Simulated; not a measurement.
# SrYCo2O5, a composed functional: a self-consistent calculation at fixed positions

Program: an electronic-structure code (development build), plane waves with its own PAW datasets. The cell is a known structure type with other elements put in, at an estimated volume. It was generated, and needn't be a real material.

## Input

Lengths are in Å, energies in eV and positions fractional. Keys for the starting density, mixing and convergence are left out.

```yaml
crystal:
  lattice:
    - [3.81089527, 0.0, 0.0]
    - [0.0, 3.81089527, 0.0]
    - [0.0, 0.0, 7.34559403]
  atoms:
    - { symbol: Sr, position: [0.0, 0.0, 0.0] }
    - { symbol: "Y", position: [0.0, 0.0, 0.5] }
    - { symbol: Co, position: [0.5, 0.5, 0.2593] }
    - { symbol: Co, position: [0.5, 0.5, 0.7407] }
    - { symbol: O, position: [0.5, 0.5, 0.0] }
    - { symbol: O, position: [0.0, 0.5, 0.3122] }
    - { symbol: O, position: [0.5, 0.0, 0.3122] }
    - { symbol: O, position: [0.0, 0.5, 0.6878] }
    - { symbol: O, position: [0.5, 0.0, 0.6878] }
kpoints:
  mp_grid: { grid: [5, 5, 3], shift: [0.5, 0.5, 0.0] }
magnetization:
  spin_polarized: false
scf:
  occupations: { method: fermi_dirac, width: 0.0175 }
  lower_state_search: "off"
hamiltonian:
  pseudopotentials: { kind: paw }
  xc: { exchange: { rpw86: 0.53, slater: 0.47 }, correlation: lda }
basis:
  ecutwfc: 420
```

## Result

- Free energy: -20486.2956 eV per cell, -2276.2551 eV per atom (its zero depends on the PAW datasets)
- Energy extrapolated to zero smearing: -20486.2912 eV per cell
- Valence electrons: 85
- k-points at the start of the run: 12
- Spin: not polarised

Electrons near each atom are the smooth valence density's integral over a sphere (radii in Å: Sr 1.40, Y 1.40, Co 1.39, O 0.95). The spheres may overlap, only waves up to 11 Å⁻¹ are summed, and the values aren't ionic charges.

| Atom | Electrons |
|---|---|
| Sr 1 | 8.03 |
| Y 2 | 9.06 |
| Co 3 | 17.42 |
| Co 4 | 17.42 |
| O 5 | 5.68 |
| O 6 | 5.72 |
| O 7 | 5.72 |
| O 8 | 5.72 |
| O 9 | 5.72 |

Long-wave Fourier components of the smooth valence density, as its integral over the cell times exp(-iG·r), in electrons:

| h k l | d, Å | Re | Im |
|---|---|---|---|
| 0 0 1 | 7.346 | -5.83 | 0.00 |
| 0 1 0 | 3.811 | -20.2 | 0.00 |
| 1 0 0 | 3.811 | -20.2 | 0.00 |
| 0 0 2 | 3.673 | -24.2 | 0.00 |
| 0 1 1 | 3.383 | -4.06 | 0.00 |
| 0 1 -1 | 3.383 | -4.06 | 0.00 |
| 1 0 1 | 3.383 | -4.06 | 0.00 |
| 1 0 -1 | 3.383 | -4.06 | 0.00 |
| 1 1 0 | 2.695 | 19.7 | 0.00 |
| 1 -1 0 | 2.695 | 19.7 | 0.00 |
| 0 1 2 | 2.644 | 27.6 | 0.00 |
| 0 1 -2 | 2.644 | 27.6 | 0.00 |
| 1 0 2 | 2.644 | 27.6 | 0.00 |
| 1 0 -2 | 2.644 | 27.6 | 0.00 |

This state isn't known to be the ground state.
